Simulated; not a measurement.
# K8Si4F24, r2SCAN: a self-consistent calculation at fixed positions

Program: an electronic-structure code (development build), plane waves with its own PAW datasets. The cell is disordered. It was generated, and needn't be a real material.

## Input

Lengths are in Å, energies in eV and positions fractional. Keys for the starting density, mixing and convergence are left out.

```yaml
crystal:
  lattice:
    - [6.940396, 0.29662, -0.891884]
    - [1.697868, 9.937901, 0.262128]
    - [-0.392046, 0.305438, 8.956423]
  atoms:
    - { symbol: K, position: [0.279919, 0.671172, 0.637592] }
    - { symbol: K, position: [0.488538, 0.250026, 0.367312] }
    - { symbol: K, position: [0.542834, 0.97574, 0.68299] }
    - { symbol: K, position: [0.071533, 0.989394, 0.827785] }
    - { symbol: K, position: [0.904911, 0.948151, 0.363345] }
    - { symbol: K, position: [0.144408, 0.343602, 0.754073] }
    - { symbol: K, position: [0.695138, 0.516747, 0.176102] }
    - { symbol: K, position: [0.421179, 0.839661, 0.30153] }
    - { symbol: Si, position: [0.087077, 0.651576, 0.259505] }
    - { symbol: Si, position: [0.732224, 0.247869, 0.698372] }
    - { symbol: Si, position: [0.024467, 0.309101, 0.40589] }
    - { symbol: Si, position: [0.889581, 0.275762, 0.995241] }
    - { symbol: F, position: [0.677967, 0.151521, 0.928907] }
    - { symbol: F, position: [0.87492, 0.775006, 0.831244] }
    - { symbol: F, position: [0.583245, 0.415233, 0.805587] }
    - { symbol: F, position: [0.826831, 0.877906, 0.981007] }
    - { symbol: F, position: [0.441278, 0.862262, 0.994273] }
    - { symbol: F, position: [0.375145, 0.415967, 0.008758] }
    - { symbol: F, position: [0.0918, 0.596687, 0.868802] }
    - { symbol: F, position: [0.936062, 0.53128, 0.504851] }
    - { symbol: F, position: [0.840414, 0.613647, 0.773383] }
    - { symbol: F, position: [0.194898, 0.098553, 0.347253] }
    - { symbol: F, position: [0.283553, 0.27215, 0.067819] }
    - { symbol: F, position: [0.094818, 0.737549, 0.980859] }
    - { symbol: F, position: [0.815315, 0.688462, 0.393976] }
    - { symbol: F, position: [0.115952, 0.257541, 0.194962] }
    - { symbol: F, position: [0.664438, 0.442336, 0.540079] }
    - { symbol: F, position: [0.905829, 0.169131, 0.533846] }
    - { symbol: F, position: [0.895286, 0.812465, 0.638792] }
    - { symbol: F, position: [0.304425, 0.596805, 0.011607] }
    - { symbol: F, position: [0.658639, 0.898327, 0.104473] }
    - { symbol: F, position: [0.789334, 0.481896, 0.890804] }
    - { symbol: F, position: [0.165126, 0.442291, 0.210028] }
    - { symbol: F, position: [0.691213, 0.144074, 0.131118] }
    - { symbol: F, position: [0.709541, 0.723235, 0.560369] }
    - { symbol: F, position: [0.216151, 0.090403, 0.147329] }
kpoints:
  mp_grid: { grid: [3, 2, 2], shift: [0.5, 0.5, 0.5] }
magnetization:
  spin_polarized: false
scf:
  occupations: { method: fermi_dirac }
  lower_state_search: "off"
hamiltonian:
  pseudopotentials: { kind: paw }
  xc: r2scan
basis:
  ecutwfc: 500
```

## Result

- Free energy: -34286.7656 eV per cell, -952.4102 eV per atom (its zero depends on the PAW datasets)
- Energy extrapolated to zero smearing: -34286.4460 eV per cell
- Valence electrons: 256
- k-points at the start of the run: 6
- Spin: not polarised

Electrons near each atom are the smooth valence density's integral over a sphere (radii in Å: K 1.40, Si 1.40, F 0.96). The spheres may overlap, only waves up to 11 Å⁻¹ are summed, and the values aren't ionic charges.

| Atom | Electrons |
|---|---|
| K 1 | 7.79 |
| K 2 | 7.83 |
| K 3 | 7.80 |
| K 4 | 7.83 |
| K 5 | 7.83 |
| K 6 | 7.84 |
| K 7 | 7.82 |
| K 8 | 7.82 |
| Si 9 | 2.51 |
| Si 10 | 2.84 |
| Si 11 | 2.65 |
| Si 12 | 2.69 |
| F 13 | 6.66 |
| F 14 | 6.57 |
| F 15 | 6.65 |
| F 16 | 6.54 |
| F 17 | 6.59 |
| F 18 | 6.54 |
| F 19 | 6.56 |
| F 20 | 6.63 |
| F 21 | 6.50 |
| F 22 | 6.67 |
| F 23 | 6.57 |
| F 24 | 6.60 |
| F 25 | 6.62 |
| F 26 | 6.72 |
| F 27 | 6.62 |
| F 28 | 6.70 |
| F 29 | 6.65 |
| F 30 | 6.55 |
| F 31 | 6.55 |
| F 32 | 6.64 |
| F 33 | 6.63 |
| F 34 | 6.61 |
| F 35 | 6.60 |
| F 36 | 6.63 |

Long-wave Fourier components of the smooth valence density, as the integral over the cell of the density times exp(-iG·r), in electrons:

| h k l | d, Å | Re | Im |
|---|---|---|---|
| 0 1 0 | 9.831 | -10.5 | 7.10 |
| 0 0 1 | 8.805 | 26.3 | 3.03 |
| 0 1 1 | 6.874 | -22.6 | -19.1 |
| 1 0 0 | 6.738 | 20.7 | 18.1 |
| 0 1 -1 | 6.284 | 22.1 | 11.5 |
| 1 1 0 | 6.225 | -23.4 | 14.3 |
| 1 0 -1 | 5.900 | 13.9 | -30.8 |
| 1 1 -1 | 5.377 | 17.9 | 11.6 |
| 1 -1 0 | 5.067 | 14.7 | -7.88 |
| 1 0 1 | 4.931 | -31.1 | -8.26 |
| 0 2 0 | 4.915 | -5.10 | 3.46 |
| 1 1 1 | 4.832 | -10.5 | 33.8 |
| 1 -1 -1 | 4.791 | -19.0 | 21.0 |
| 0 2 1 | 4.466 | 3.52 | 15.6 |

This state isn't known to be the ground state.
